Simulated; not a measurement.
# CaTiO3, PBE +U: a self-consistent calculation at fixed positions

Program: an electronic-structure code (development build), plane waves with its own PAW datasets. The cell is disordered. It was generated, and needn't be a real material.

## Input

Lengths are in Å, energies in eV and positions fractional. Keys for the starting density, mixing and convergence are left out.

```yaml
crystal:
  lattice:
    - [3.604591, 0.360457, -0.060738]
    - [-0.140106, 3.446812, 0.604507]
    - [-0.017475, -0.363137, 4.868546]
  atoms:
    - { symbol: Ca, position: [0.708384, 0.472237, 0.630433] }
    - { symbol: Ti, position: [0.125178, 0.834089, 0.078874] }
    - { symbol: O, position: [0.184123, 0.902804, 0.59618] }
    - { symbol: O, position: [0.616829, 0.172743, 0.207102] }
    - { symbol: O, position: [0.208247, 0.289749, 0.365581] }
kpoints:
  mp_grid: { grid: [5, 5, 4], shift: [0.5, 0.5, 0.0] }
magnetization:
  spin_polarized: false
scf:
  occupations: { method: fermi_dirac, width: 0.0243 }
  lower_state_search: "off"
hamiltonian:
  pseudopotentials: { kind: paw }
  xc: pbe
  hubbard:
    projectors: all-electron-ortho-atomic
    sites: [{ species: Ti, l: d, u_eff: 2.06 }]
basis:
  ecutwfc: 420
```

## Result

- Free energy: -6014.1962 eV per cell, -1202.8392 eV per atom (its zero depends on the PAW datasets)
- Energy extrapolated to zero smearing: -6014.1958 eV per cell
- Valence electrons: 40
- k-points at the start of the run: 51
- Spin: not polarised

Electrons near each atom are the smooth valence density's integral over a sphere (radii in Å: Ca 1.40, Ti 1.40, O 0.95). The spheres may overlap, only waves up to 11 Å⁻¹ are summed, and the values aren't ionic charges.

| Atom | Electrons |
|---|---|
| Ca 1 | 8.68 |
| Ti 2 | 10.65 |
| O 3 | 5.60 |
| O 4 | 5.53 |
| O 5 | 5.63 |

Eigenvalues of the Hubbard occupation matrices (for one spin):

- Ti 2 3d: 0.12 0.16 0.22 0.35 0.42

Long-wave Fourier components of the smooth valence density, as the integral over the cell of the density times exp(-iG·r), in electrons:

| h k l | d, Å | Re | Im |
|---|---|---|---|
| 0 0 1 | 4.855 | -3.45 | -5.06 |
| 1 0 0 | 3.615 | 3.77 | -5.44 |
| 0 1 0 | 3.479 | 2.75 | -0.33 |
| 0 1 1 | 2.974 | 0.58 | 0.84 |
| 1 0 -1 | 2.947 | 6.57 | -1.07 |
| 1 0 1 | 2.855 | -1.90 | -1.37 |
| 0 1 -1 | 2.702 | 9.46 | 9.75 |
| 1 1 0 | 2.583 | 8.82 | -1.06 |
| 1 -1 0 | 2.437 | -2.27 | -13.4 |
| 0 0 2 | 2.428 | 0.63 | -11.5 |
| 1 1 1 | 2.330 | 11.8 | 8.70 |
| 1 -1 -1 | 2.264 | -6.50 | -2.00 |
| 1 1 -1 | 2.234 | -4.02 | 3.92 |
| 1 -1 1 | 2.101 | -0.99 | 0.77 |

This state isn't known to be the ground state.
